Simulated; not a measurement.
# Ge8O15, PBE: a self-consistent calculation at fixed positions

Program: an electronic-structure code (development build), plane waves with its own PAW datasets. The cell is a crystal's, with a point defect. It was generated, and needn't be a real material.

## Input

Lengths are in Å, energies in eV and positions fractional. Keys for the starting density, mixing and convergence are left out.

```yaml
crystal:
  lattice:
    - [4.41813048, 4.41813048, 0.0]
    - [-4.41813048, 4.41813048, 0.0]
    - [0.0, 0.0, 5.83193223]
  atoms:
    - { symbol: Ge, position: [0.0, 0.998132281, 0.997617705], spin: 0.3333 }
    - { symbol: Ge, position: [0.0, 0.998132281, 0.502382295], spin: 0.3333 }
    - { symbol: Ge, position: [0.5, 0.5, 0.0] }
    - { symbol: Ge, position: [0.5, 0.5, 0.5] }
    - { symbol: Ge, position: [0.5, 0.0, 0.25] }
    - { symbol: Ge, position: [0.5, 0.0, 0.75] }
    - { symbol: Ge, position: [0.0, 0.5, 0.25] }
    - { symbol: Ge, position: [0.0, 0.502903915, 0.75], spin: 0.3333 }
    - { symbol: O, position: [0.304, 0.0, 0.0] }
    - { symbol: O, position: [0.304, 0.0, 0.5] }
    - { symbol: O, position: [0.804, 0.5, 0.0] }
    - { symbol: O, position: [0.804, 0.5, 0.5] }
    - { symbol: O, position: [0.696, 0.0, 0.0] }
    - { symbol: O, position: [0.696, 0.0, 0.5] }
    - { symbol: O, position: [0.196, 0.5, 0.0] }
    - { symbol: O, position: [0.196, 0.5, 0.5] }
    - { symbol: O, position: [0.5, 0.696, 0.25] }
    - { symbol: O, position: [0.5, 0.696, 0.75] }
    - { symbol: O, position: [0.0, 0.196, 0.25] }
    - { symbol: O, position: [0.0, 0.196, 0.75] }
    - { symbol: O, position: [0.5, 0.304, 0.25] }
    - { symbol: O, position: [0.5, 0.304, 0.75] }
    - { symbol: O, position: [0.0, 0.804, 0.25] }
kpoints:
  mp_grid: { grid: [3, 3, 3], shift: [0.5, 0.5, 0.5] }
magnetization:
  spin_polarized: true
scf:
  occupations: { method: gaussian, width: 0.0304 }
hamiltonian:
  pseudopotentials: { kind: paw }
  xc: pbe
basis:
  ecutwfc: 420
total_charge: 1
```

## Result

- Free energy: -42878.5067 eV per cell, -1864.2829 eV per atom (its zero depends on the PAW datasets)
- Energy extrapolated to zero smearing: -42878.5063 eV per cell
- Valence electrons: 201
- k-points at the start of the run: 8
- Spin: collinear, with every site's spin moment under 0.01 μB

Electrons near each atom are the smooth valence density's integral over a sphere (radii in Å: Ge 1.40, O 0.95). The spheres may overlap, only waves up to 11 Å⁻¹ are summed, and the values aren't ionic charges.

| Atom | Electrons |
|---|---|
| Ge 1 | 13.92 |
| Ge 2 | 13.92 |
| Ge 3 | 14.29 |
| Ge 4 | 14.29 |
| Ge 5 | 14.27 |
| Ge 6 | 14.30 |
| Ge 7 | 14.29 |
| Ge 8 | 13.90 |
| O 9 | 5.78 |
| O 10 | 5.78 |
| O 11 | 5.77 |
| O 12 | 5.77 |
| O 13 | 5.78 |
| O 14 | 5.78 |
| O 15 | 5.77 |
| O 16 | 5.77 |
| O 17 | 5.80 |
| O 18 | 5.80 |
| O 19 | 5.79 |
| O 20 | 5.76 |
| O 21 | 5.79 |
| O 22 | 5.80 |
| O 23 | 5.77 |

Long-wave Fourier components of the smooth valence density, as its integral over the cell times exp(-iG·r), in electrons:

| h k l | d, Å | Re | Im |
|---|---|---|---|
| 0 1 0 | 6.248 | -1.87 | -4.85 |
| 1 0 0 | 6.248 | -5.71 | 0.00 |
| 0 0 1 | 5.832 | 0.00 | -5.27 |
| 1 1 0 | 4.418 | -1.71 | -4.57 |
| 1 -1 0 | 4.418 | -1.71 | 4.57 |
| 0 1 1 | 4.263 | 4.78 | -1.42 |
| 0 1 -1 | 4.263 | -4.78 | 1.42 |
| 1 0 1 | 4.263 | 0.00 | -4.97 |
| 1 0 -1 | 4.263 | 0.00 | 4.97 |
| 1 1 1 | 3.522 | 4.39 | -1.31 |
| 1 1 -1 | 3.522 | -4.39 | 1.31 |
| 1 -1 1 | 3.522 | -4.39 | -1.31 |
| 1 -1 -1 | 3.522 | 4.39 | 1.31 |
| 0 2 0 | 3.124 | 88.5 | -2.84 |

This state isn't known to be the ground state.
